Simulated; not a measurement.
# P2Hf2S2, PBE: a self-consistent calculation at fixed positions

Program: an electronic-structure code (development build), plane waves with its own PAW datasets. The cell is a known structure type with other elements put in, then strained and with its atoms displaced. It was generated, and needn't be a real material.

## Input

Lengths are in Å, energies in eV and positions fractional. Keys for the starting density, mixing and convergence are left out.

```yaml
crystal:
  lattice:
    - [3.670563, -0.069646, 0.013961]
    - [-0.069646, 3.666426, 0.004909]
    - [0.030706, 0.010797, 8.172452]
  atoms:
    - { symbol: P, position: [0.052708, 0.980366, 0.996315] }
    - { symbol: P, position: [0.545982, 0.48896, 0.000766] }
    - { symbol: Hf, position: [0.975401, 0.471926, 0.252483] }
    - { symbol: Hf, position: [0.52988, 0.989599, 0.719853] }
    - { symbol: S, position: [0.995686, 0.494552, 0.622354] }
    - { symbol: S, position: [0.489804, 0.941884, 0.352694] }
kpoints:
  mp_grid: { grid: [5, 5, 3], shift: [0.5, 0.5, 0.0] }
magnetization:
  spin_polarized: false
scf:
  occupations: { method: fermi_dirac }
  lower_state_search: "off"
hamiltonian:
  pseudopotentials: { kind: paw }
  xc: pbe
basis:
  ecutwfc: 420
```

## Result

- Free energy: -34764.3305 eV per cell, -5794.0551 eV per atom (its zero depends on the PAW datasets)
- Energy extrapolated to zero smearing: -34764.2843 eV per cell
- Valence electrons: 74
- k-points at the start of the run: 38
- Spin: not polarised

Electrons near each atom are the smooth valence density's integral over a sphere (radii in Å: P 1.39, Hf 1.40, S 1.32). The spheres may overlap, only waves up to 11 Å⁻¹ are summed, and the values aren't ionic charges.

| Atom | Electrons |
|---|---|
| P 1 | 4.59 |
| P 2 | 4.61 |
| Hf 3 | 23.90 |
| Hf 4 | 23.79 |
| S 5 | 5.42 |
| S 6 | 5.42 |

Long-wave Fourier components of the smooth valence density, as its integral over the cell times exp(-iG·r), in electrons:

| h k l | d, Å | Re | Im |
|---|---|---|---|
| 0 0 1 | 8.172 | -3.29 | -0.92 |
| 0 0 2 | 4.086 | -34.5 | -6.97 |
| 1 0 0 | 3.668 | 0.12 | 6.45 |
| 0 1 0 | 3.664 | -0.03 | -0.86 |
| 1 0 1 | 3.356 | 2.02 | -32.2 |
| 0 1 1 | 3.347 | -6.19 | 31.2 |
| 0 1 -1 | 3.340 | 0.73 | -32.6 |
| 1 0 -1 | 3.337 | 3.50 | 30.7 |
| 1 0 2 | 2.740 | 0.76 | -3.35 |
| 0 1 2 | 2.732 | -0.13 | -0.40 |
| 0 1 -2 | 2.724 | 0.67 | 3.82 |
| 0 0 3 | 2.724 | 15.5 | 3.39 |
| 1 0 -2 | 2.720 | -1.86 | -7.38 |
| 1 -1 0 | 2.643 | -32.8 | 3.89 |

This state isn't known to be the ground state.
